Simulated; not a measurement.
# Nb4VSr2O9, PBE: a self-consistent calculation at fixed positions

Program: an electronic-structure code (development build), plane waves with its own PAW datasets. The cell is a crystal's, with a point defect. It was generated, and needn't be a real material.

## Input

Lengths are in Å, energies in eV and positions fractional. Keys for the starting density, mixing and convergence are left out.

```yaml
crystal:
  lattice:
    - [4.228269, -0.081947, 0.013654]
    - [-0.081947, 4.158867, -0.103789]
    - [0.039714, -0.301875, 12.075416]
  atoms:
    - { symbol: Nb, position: [0.017077, 0.534048, 0.501867], spin: 1.0 }
    - { symbol: Nb, position: [0.498778, 0.000429, 0.52101], spin: 1.0 }
    - { symbol: Nb, position: [0.502008, 0.461441, 0.340331], spin: 1.0 }
    - { symbol: Nb, position: [0.51748, 0.498667, 0.659866], spin: 1.0 }
    - { symbol: V, position: [0.485339, 0.531268, 0.005548], spin: -2.0 }
    - { symbol: Sr, position: [0.024106, 0.973053, 0.169994] }
    - { symbol: Sr, position: [0.001755, 0.991646, 0.826442] }
    - { symbol: O, position: [0.014139, 0.00057, 0.499009] }
    - { symbol: O, position: [0.956919, 0.481977, 0.313598] }
    - { symbol: O, position: [0.47795, 0.035673, 0.327054] }
    - { symbol: O, position: [0.020599, 0.523079, 0.65551] }
    - { symbol: O, position: [0.468164, 0.945417, 0.682193] }
    - { symbol: O, position: [0.539322, 0.488971, 0.157873] }
    - { symbol: O, position: [0.483653, 0.529865, 0.861082] }
    - { symbol: O, position: [0.007445, 0.516033, 0.99163] }
    - { symbol: O, position: [0.551724, 0.060572, 0.003194] }
kpoints:
  mp_grid: { grid: [4, 4, 2], shift: [0.5, 0.0, 0.0] }
magnetization:
  spin_polarized: true
scf:
  occupations: { method: fermi_dirac }
  lower_state_search: "off"
hamiltonian:
  pseudopotentials: { kind: paw }
  xc: pbe
basis:
  ecutwfc: 420
```

## Result

- Free energy: -33329.6043 eV per cell, -2083.1003 eV per atom (its zero depends on the PAW datasets)
- Energy extrapolated to zero smearing: -33329.5320 eV per cell
- Valence electrons: 139
- k-points at the start of the run: 16
- Spin: collinear
- Total spin moment of the cell: about -0.5 μB

Electrons near each atom are the smooth valence density's integral over a sphere (radii in Å: Nb 1.40, V 1.40, Sr 1.40, O 0.95). The spheres may overlap, only waves up to 11 Å⁻¹ are summed, and the values aren't ionic charges. The spin moments are the program's own, from other spheres that don't overlap.

| Atom | Electrons | Spin moment, μB |
|---|---|---|
| Nb 1 | 12.16 | 0.00 |
| Nb 2 | 11.92 | 0.00 |
| Nb 3 | 12.07 | 0.00 |
| Nb 4 | 11.94 | 0.00 |
| V 5 | 13.13 | -0.39 |
| Sr 6 | 7.97 | 0.00 |
| Sr 7 | 7.96 | 0.00 |
| O 8 | 5.83 | 0.00 |
| O 9 | 5.73 | 0.00 |
| O 10 | 5.82 | 0.00 |
| O 11 | 5.85 | 0.00 |
| O 12 | 5.85 | 0.00 |
| O 13 | 5.66 | 0.01 |
| O 14 | 5.69 | 0.02 |
| O 15 | 5.58 | 0.00 |
| O 16 | 5.59 | 0.00 |

Long-wave Fourier components of the smooth valence density, as its integral over the cell times exp(-iG·r), in electrons:

| h k l | d, Å | Re | Im |
|---|---|---|---|
| 0 0 1 | 12.064 | -14.4 | 0.77 |
| 0 0 2 | 6.032 | 15.7 | -4.04 |
| 1 0 0 | 4.226 | -20.5 | -1.18 |
| 0 1 0 | 4.153 | -20.8 | 2.94 |
| 0 0 3 | 4.021 | 12.9 | 6.60 |
| 1 0 1 | 3.994 | -3.26 | 1.34 |
| 0 1 -1 | 3.988 | 0.57 | -1.25 |
| 1 0 -1 | 3.982 | -7.61 | 2.39 |
| 0 1 1 | 3.868 | -11.2 | 2.17 |
| 0 1 -2 | 3.503 | -6.06 | 2.35 |
| 1 0 2 | 3.469 | 0.08 | 0.51 |
| 1 0 -2 | 3.453 | 0.16 | -2.10 |
| 0 1 2 | 3.344 | 2.24 | 1.34 |
| 1 -1 0 | 3.021 | 3.24 | -5.57 |

This state isn't known to be the ground state.
